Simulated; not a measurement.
# I6Cs2Te, PBE: a self-consistent calculation at fixed positions

Program: an electronic-structure code (development build), plane waves with its own PAW datasets. The cell is strained, with displaced atoms. It was generated, and needn't be a real material.

## Input

Lengths are in Å, energies in eV and positions fractional. Keys for the starting density, mixing and convergence are left out.

```yaml
crystal:
  lattice:
    - [0.122191, 5.876965, 5.721812]
    - [5.850357, 0.020216, 5.823787]
    - [6.061431, 6.190014, -0.190859]
  atoms:
    - { symbol: I, position: [0.789297, 0.238618, 0.225813] }
    - { symbol: I, position: [0.256622, 0.788661, 0.237435] }
    - { symbol: I, position: [0.220287, 0.757617, 0.75488] }
    - { symbol: I, position: [0.75866, 0.257568, 0.748187] }
    - { symbol: I, position: [0.274206, 0.238922, 0.737894] }
    - { symbol: I, position: [0.73754, 0.778075, 0.252503] }
    - { symbol: Cs, position: [0.268042, 0.263567, 0.252841] }
    - { symbol: Cs, position: [0.744783, 0.743981, 0.739222] }
    - { symbol: Te, position: [0.99635, 0.010121, 0.007745] }
kpoints:
  mp_grid: { grid: [3, 3, 3], shift: [0.5, 0.5, 0.5] }
magnetization:
  spin_polarized: false
scf:
  occupations: { method: fermi_dirac, width: 0.0219 }
  lower_state_search: "off"
hamiltonian:
  pseudopotentials: { kind: paw }
  xc: pbe
basis:
  ecutwfc: 420
```

## Result

- Free energy: -63405.8854 eV per cell, -7045.0984 eV per atom (its zero depends on the PAW datasets)
- Energy extrapolated to zero smearing: -63405.8854 eV per cell
- Valence electrons: 136
- k-points at the start of the run: 14
- Spin: not polarised

Electrons near each atom are the smooth valence density's integral over a sphere (radii in Å: I 1.40, Cs 1.40, Te 1.40). The spheres may overlap, only waves up to 11 Å⁻¹ are summed, and the values aren't ionic charges.

| Atom | Electrons |
|---|---|
| I 1 | 15.15 |
| I 2 | 15.07 |
| I 3 | 15.09 |
| I 4 | 15.07 |
| I 5 | 15.08 |
| I 6 | 15.08 |
| Cs 7 | 6.67 |
| Cs 8 | 6.67 |
| Te 9 | 13.92 |

Long-wave Fourier components of the smooth valence density, as the integral over the cell of the density times exp(-iG·r), in electrons:

| h k l | d, Å | Re | Im |
|---|---|---|---|
| 0 0 1 | 7.117 | 15.9 | -0.36 |
| 1 1 1 | 6.819 | 14.3 | -1.19 |
| 0 1 0 | 6.790 | 21.6 | -1.41 |
| 1 0 0 | 6.639 | 16.1 | 0.16 |
| 1 0 1 | 6.011 | 29.6 | 0.64 |
| 0 1 1 | 5.888 | 29.5 | -7.20 |
| 1 1 0 | 5.863 | 28.9 | -3.18 |
| 1 1 2 | 4.327 | -4.43 | -2.54 |
| 0 1 -1 | 4.303 | -3.37 | 5.10 |
| 1 0 -1 | 4.182 | -2.76 | 1.72 |
| 1 2 1 | 4.127 | -5.49 | -8.11 |
| 2 1 1 | 4.098 | -5.01 | 6.18 |
| 1 -1 0 | 4.094 | -3.81 | -0.21 |
| 1 0 2 | 3.723 | 10.2 | -0.90 |

This state isn't known to be the ground state.
